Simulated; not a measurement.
# Li4Zn2Si2O8, a composed functional: a self-consistent calculation at fixed positions

Program: an electronic-structure code (development build), plane waves with its own PAW datasets. The cell is a slab in vacuum. It was generated, and needn't be a real material.

## Input

Lengths are in Å, energies in eV and positions fractional. Keys for the starting density, mixing and convergence are left out.

```yaml
crystal:
  lattice:
    - [5.269092, 0.0, 0.0]
    - [-0.004686, 4.858461, 0.0]
    - [0.0, 0.0, 18.396823]
  atoms:
    - { symbol: Li, position: [0.849748, 0.011454, 0.220709] }
    - { symbol: Li, position: [0.191916, 0.505365, 0.210335] }
    - { symbol: Li, position: [0.841664, 0.955548, 0.044835] }
    - { symbol: Li, position: [0.159811, 0.488161, 0.046635] }
    - { symbol: Zn, position: [0.340094, 0.999121, 0.130982] }
    - { symbol: Zn, position: [0.680336, 0.45626, 0.293984] }
    - { symbol: Si, position: [0.290711, 0.952447, 0.298288] }
    - { symbol: Si, position: [0.640467, 0.454396, 0.131327] }
    - { symbol: O, position: [0.675204, 0.158964, 0.13361] }
    - { symbol: O, position: [0.336097, 0.639038, 0.291949] }
    - { symbol: O, position: [0.373933, 0.570229, 0.13342] }
    - { symbol: O, position: [0.632643, 0.071795, 0.302345] }
    - { symbol: O, position: [0.176702, 0.092085, 0.227981] }
    - { symbol: O, position: [0.807319, 0.59704, 0.201638] }
    - { symbol: O, position: [0.194549, 0.107253, 0.028707] }
    - { symbol: O, position: [0.832591, 0.586166, 0.05587] }
kpoints:
  mp_grid: { grid: [4, 4, 1], shift: [0.0, 0.5, 0.0] }
magnetization:
  spin_polarized: false
scf:
  occupations: { method: fermi_dirac }
  lower_state_search: "off"
hamiltonian:
  pseudopotentials: { kind: paw }
  xc: { exchange: rpbe, correlation: lyp }
basis:
  ecutwfc: 420
```

## Result

- Free energy: -13318.3542 eV per cell, -832.3971 eV per atom (its zero depends on the PAW datasets)
- Energy extrapolated to zero smearing: -13318.2275 eV per cell
- Valence electrons: 92
- k-points at the start of the run: 8
- Spin: not polarised

Electrons near each atom are the smooth valence density's integral over a sphere (radii in Å: Li 1.40, Zn 1.40, Si 1.40, O 0.95). The spheres may overlap, only waves up to 11 Å⁻¹ are summed, and the values aren't ionic charges.

| Atom | Electrons |
|---|---|
| Li 1 | 4.06 |
| Li 2 | 4.32 |
| Li 3 | 3.36 |
| Li 4 | 3.71 |
| Zn 5 | 11.57 |
| Zn 6 | 11.58 |
| Si 7 | 5.91 |
| Si 8 | 7.89 |
| O 9 | 6.03 |
| O 10 | 5.89 |
| O 11 | 5.98 |
| O 12 | 5.67 |
| O 13 | 5.90 |
| O 14 | 5.80 |
| O 15 | 5.47 |
| O 16 | 5.68 |

Long-wave Fourier components of the smooth valence density, as the integral over the cell of the density times exp(-iG·r), in electrons:

| h k l | d, Å | Re | Im |
|---|---|---|---|
| 0 0 1 | 18.397 | 31.9 | -68.9 |
| 0 0 2 | 9.198 | -25.3 | -28.1 |
| 0 0 3 | 6.132 | 0.25 | 2.00 |
| 1 0 0 | 5.269 | -11.1 | 0.05 |
| 1 0 1 | 5.065 | 4.99 | 6.50 |
| 1 0 -1 | 5.065 | 0.36 | -18.2 |
| 0 1 0 | 4.859 | -0.62 | -3.22 |
| 0 1 1 | 4.697 | 2.32 | 0.91 |
| 0 1 -1 | 4.697 | 6.06 | -3.71 |
| 0 0 4 | 4.599 | 3.03 | -18.4 |
| 1 0 2 | 4.572 | 3.53 | -5.04 |
| 1 0 -2 | 4.572 | 17.5 | -5.61 |
| 0 1 2 | 4.296 | 4.36 | -5.29 |
| 0 1 -2 | 4.296 | 5.22 | 5.45 |

This state isn't known to be the ground state.
